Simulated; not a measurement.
# NdBi, a composed functional +U: a self-consistent calculation at fixed positions

Program: an electronic-structure code (development build), plane waves with its own PAW datasets. The cell is a known structure type with other elements put in, at an estimated volume. It was generated, and needn't be a real material.

## Input

Lengths are in Å, energies in eV and positions fractional. Keys for the starting density, mixing and convergence are left out.

```yaml
crystal:
  lattice:
    - [0.0, 3.27076824, 3.27076824]
    - [3.27076824, 0.0, 3.27076824]
    - [3.27076824, 3.27076824, 0.0]
  atoms:
    - { symbol: Nd, position: [0.0, 0.0, 0.0] }
    - { symbol: Bi, position: [0.5, 0.5, 0.5] }
kpoints:
  mp_grid: { grid: [5, 5, 5], shift: [0.0, 0.0, 0.0] }
magnetization:
  spin_polarized: false
scf:
  occupations: { method: fermi_dirac }
hamiltonian:
  pseudopotentials: { kind: paw }
  xc:
    exchange: { pbe: { weight: 1.0, kappa: 1.249, mu: 0.2381 } }
    correlation: { pbe: { weight: 1.0, beta: 0.0714 } }
  hubbard:
    projectors: all-electron-ortho-atomic
    sites: [{ species: Nd, l: f, u_eff: 4.11 }]
basis:
  ecutwfc: 420
```

## Result

- Free energy: -19793.4300 eV per cell, -9896.7150 eV per atom (its zero depends on the PAW datasets)
- Energy extrapolated to zero smearing: -19793.3709 eV per cell
- Valence electrons: 29
- k-points at the start of the run: 63 (the crystal's symmetry wasn't imposed)
- Spin: not polarised

Electrons near each atom are the smooth valence density's integral over a sphere (radii in Å: Nd 1.40, Bi 1.40). The spheres may overlap, only waves up to 11 Å⁻¹ are summed, and the values aren't ionic charges.

| Atom | Electrons |
|---|---|
| Nd 1 | 11.50 |
| Bi 2 | 13.03 |

Eigenvalues of the Hubbard occupation matrices (for one spin):

- Nd 1 4f: 0.00 0.00 0.00 0.01 0.01 0.73 0.98

Long-wave Fourier components of the smooth valence density, as its integral over the cell times exp(-iG·r), in electrons:

| h k l | d, Å | Re | Im |
|---|---|---|---|
| 0 0 1 | 3.777 | -1.51 | 0.00 |
| 0 1 0 | 3.777 | -1.53 | 0.00 |
| 1 0 0 | 3.777 | -1.50 | 0.00 |
| 1 1 1 | 3.777 | -1.50 | 0.00 |
| 0 1 1 | 3.271 | 15.9 | 0.00 |
| 1 0 1 | 3.271 | 15.9 | 0.00 |
| 1 1 0 | 3.271 | 15.9 | 0.00 |
| 0 1 -1 | 2.313 | 10.0 | 0.00 |
| 1 0 -1 | 2.313 | 9.99 | 0.00 |
| 1 1 2 | 2.313 | 9.99 | 0.00 |
| 1 2 1 | 2.313 | 9.99 | 0.00 |
| 1 -1 0 | 2.313 | 9.99 | 0.00 |
| 2 1 1 | 2.313 | 10.0 | 0.00 |
| 0 1 2 | 1.972 | -0.98 | 0.00 |

This state isn't known to be the ground state.
